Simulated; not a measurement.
# V2Sr2Se6, a composed functional: a self-consistent calculation at fixed positions

Program: an electronic-structure code (development build), plane waves with its own PAW datasets. The cell is a known structure type with other elements put in, then strained and with its atoms displaced. It was generated, and needn't be a real material.

## Input

Lengths are in Å, energies in eV and positions fractional. Keys for the starting density, mixing and convergence are left out.

```yaml
crystal:
  lattice:
    - [3.531961, 6.120504, -0.013931]
    - [-3.533633, 6.121469, -0.012368]
    - [-0.001309, -0.012717, 5.90952]
  atoms:
    - { symbol: V, position: [0.9881, 0.019908, 0.98275] }
    - { symbol: V, position: [0.011174, 0.979982, 0.46339] }
    - { symbol: Sr, position: [0.317335, 0.333395, 0.763574] }
    - { symbol: Sr, position: [0.690847, 0.651151, 0.291148] }
    - { symbol: Se, position: [0.191705, 0.138564, 0.269698] }
    - { symbol: Se, position: [0.847392, 0.340374, 0.731144] }
    - { symbol: Se, position: [0.645361, 0.164651, 0.272633] }
    - { symbol: Se, position: [0.846536, 0.795223, 0.772705] }
    - { symbol: Se, position: [0.162448, 0.650303, 0.279658] }
    - { symbol: Se, position: [0.350725, 0.825841, 0.772365] }
kpoints:
  mp_grid: { grid: [3, 3, 3], shift: [0.5, 0.5, 0.5] }
magnetization:
  spin_polarized: false
scf:
  occupations: { method: fermi_dirac, width: 0.0123 }
  lower_state_search: "off"
hamiltonian:
  pseudopotentials: { kind: paw }
  xc: { exchange: { slater: 0.23, pbe: 0.77 }, correlation: pbe }
total_charge: 1
basis:
  ecutwfc: 420
```

## Result

- Free energy: -45474.4988 eV per cell, -4547.4499 eV per atom (its zero depends on the PAW datasets)
- Energy extrapolated to zero smearing: -45474.4959 eV per cell
- Valence electrons: 141
- k-points at the start of the run: 14
- Spin: not polarised

Electrons near each atom are the smooth valence density's integral over a sphere (radii in Å: V 1.40, Sr 1.40, Se 1.40). The spheres may overlap, only waves up to 11 Å⁻¹ are summed, and the values aren't ionic charges.

| Atom | Electrons |
|---|---|
| V 1 | 11.97 |
| V 2 | 12.19 |
| Sr 3 | 7.87 |
| Sr 4 | 7.88 |
| Se 5 | 14.97 |
| Se 6 | 14.94 |
| Se 7 | 14.91 |
| Se 8 | 14.88 |
| Se 9 | 14.98 |
| Se 10 | 14.88 |

Long-wave Fourier components of the smooth valence density, as its integral over the cell times exp(-iG·r), in electrons:

| h k l | d, Å | Re | Im |
|---|---|---|---|
| 1 1 0 | 6.121 | 20.7 | -1.07 |
| 0 1 0 | 6.120 | 25.3 | 2.40 |
| 1 0 0 | 6.119 | 28.6 | -2.10 |
| 0 0 1 | 5.910 | -5.20 | -0.96 |
| 1 1 -1 | 4.261 | -16.9 | 1.87 |
| 1 0 -1 | 4.256 | 11.2 | -1.80 |
| 0 1 -1 | 4.255 | 15.2 | 6.93 |
| 0 1 1 | 4.247 | -10.2 | -4.37 |
| 1 0 1 | 4.245 | -13.3 | 2.43 |
| 1 1 1 | 4.242 | 14.9 | -3.00 |
| 1 2 0 | 3.534 | 6.27 | -5.09 |
| 2 1 0 | 3.533 | 5.20 | -1.23 |
| 1 -1 0 | 3.533 | 3.54 | -6.59 |
| 2 2 0 | 3.061 | -25.1 | -2.75 |

This state isn't known to be the ground state.
